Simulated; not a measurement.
# S8Tb4K2Au2, r2SCAN: a self-consistent calculation at fixed positions

Program: an electronic-structure code (development build), plane waves with its own PAW datasets. The cell is a known structure type with other elements put in, then strained and with its atoms displaced. It was generated, and needn't be a real material.

## Input

Lengths are in Å, energies in eV and positions fractional. Keys for the starting density, mixing and convergence are left out.

```yaml
crystal:
  lattice:
    - [4.064523, 0.004556, -0.002438]
    - [2.024555, -6.858784, -0.037667]
    - [0.008425, -0.074449, -14.017024]
  atoms:
    - { symbol: S, position: [0.444131, 0.118909, 0.761822] }
    - { symbol: S, position: [0.501939, 0.839845, 0.252185] }
    - { symbol: Tb, position: [0.335158, 0.293908, 0.926492] }
    - { symbol: Tb, position: [0.648821, 0.73633, 0.431958] }
    - { symbol: Tb, position: [0.553548, 0.760875, 0.068017] }
    - { symbol: Tb, position: [0.378478, 0.247946, 0.571273] }
    - { symbol: K, position: [0.089813, 0.771342, 0.756373] }
    - { symbol: K, position: [0.880562, 0.210553, 0.259253] }
    - { symbol: Au, position: [0.913363, 0.282727, 0.734803] }
    - { symbol: Au, position: [0.154383, 0.668904, 0.271877] }
    - { symbol: S, position: [0.206745, 0.447459, 0.382374] }
    - { symbol: S, position: [0.803089, 0.521069, 0.901853] }
    - { symbol: S, position: [0.86183, 0.530349, 0.608604] }
    - { symbol: S, position: [0.263488, 0.418548, 0.096851] }
    - { symbol: S, position: [0.01711, 0.973161, 0.993289] }
    - { symbol: S, position: [0.937119, 0.053284, 0.518437] }
kpoints:
  mp_grid: { grid: [5, 3, 2], shift: [0.0, 0.0, 0.0] }
magnetization:
  spin_polarized: false
scf:
  occupations: { method: fermi_dirac, width: 0.0132 }
  lower_state_search: standard
hamiltonian:
  pseudopotentials: { kind: paw }
  xc: r2scan
basis:
  ecutwfc: 500
```

## Result

- Free energy: -76486.8960 eV per cell, -4780.4310 eV per atom (its zero depends on the PAW datasets)
- Energy extrapolated to zero smearing: -76486.8958 eV per cell
- Valence electrons: 180
- k-points at the start of the run: 16
- Spin: not polarised

Electrons near each atom are the smooth valence density's integral over a sphere (radii in Å: S 1.32, Tb 1.40, K 1.40, Au 1.40). The spheres may overlap, only waves up to 11 Å⁻¹ are summed, and the values aren't ionic charges.

| Atom | Electrons |
|---|---|
| S 1 | 5.69 |
| S 2 | 5.78 |
| Tb 3 | 16.97 |
| Tb 4 | 16.73 |
| Tb 5 | 16.73 |
| Tb 6 | 16.93 |
| K 7 | 7.85 |
| K 8 | 7.84 |
| Au 9 | 18.14 |
| Au 10 | 18.34 |
| S 11 | 5.62 |
| S 12 | 5.51 |
| S 13 | 5.45 |
| S 14 | 5.32 |
| S 15 | 5.38 |
| S 16 | 5.46 |

Long-wave Fourier components of the smooth valence density, as its integral over the cell times exp(-iG·r), in electrons:

| h k l | d, Å | Re | Im |
|---|---|---|---|
| 0 0 1 | 14.016 | -3.41 | 1.73 |
| 0 0 2 | 7.008 | -1.04 | 3.41 |
| 0 1 0 | 6.861 | -16.8 | -3.83 |
| 0 1 1 | 6.188 | 47.5 | 5.72 |
| 0 1 -1 | 6.136 | -48.1 | -1.42 |
| 0 1 2 | 4.929 | -3.04 | -5.69 |
| 0 1 -2 | 4.877 | 11.1 | 8.10 |
| 0 0 3 | 4.672 | 12.1 | 2.46 |
| 1 0 0 | 3.900 | -3.52 | -10.2 |
| 1 1 0 | 3.895 | -20.9 | -1.70 |
| 0 1 3 | 3.881 | 24.8 | -3.44 |
| 0 1 -3 | 3.843 | -35.9 | 8.34 |
| 1 0 -1 | 3.759 | -3.03 | -17.5 |
| 1 1 1 | 3.757 | 6.96 | -9.23 |

This state isn't known to be the ground state.
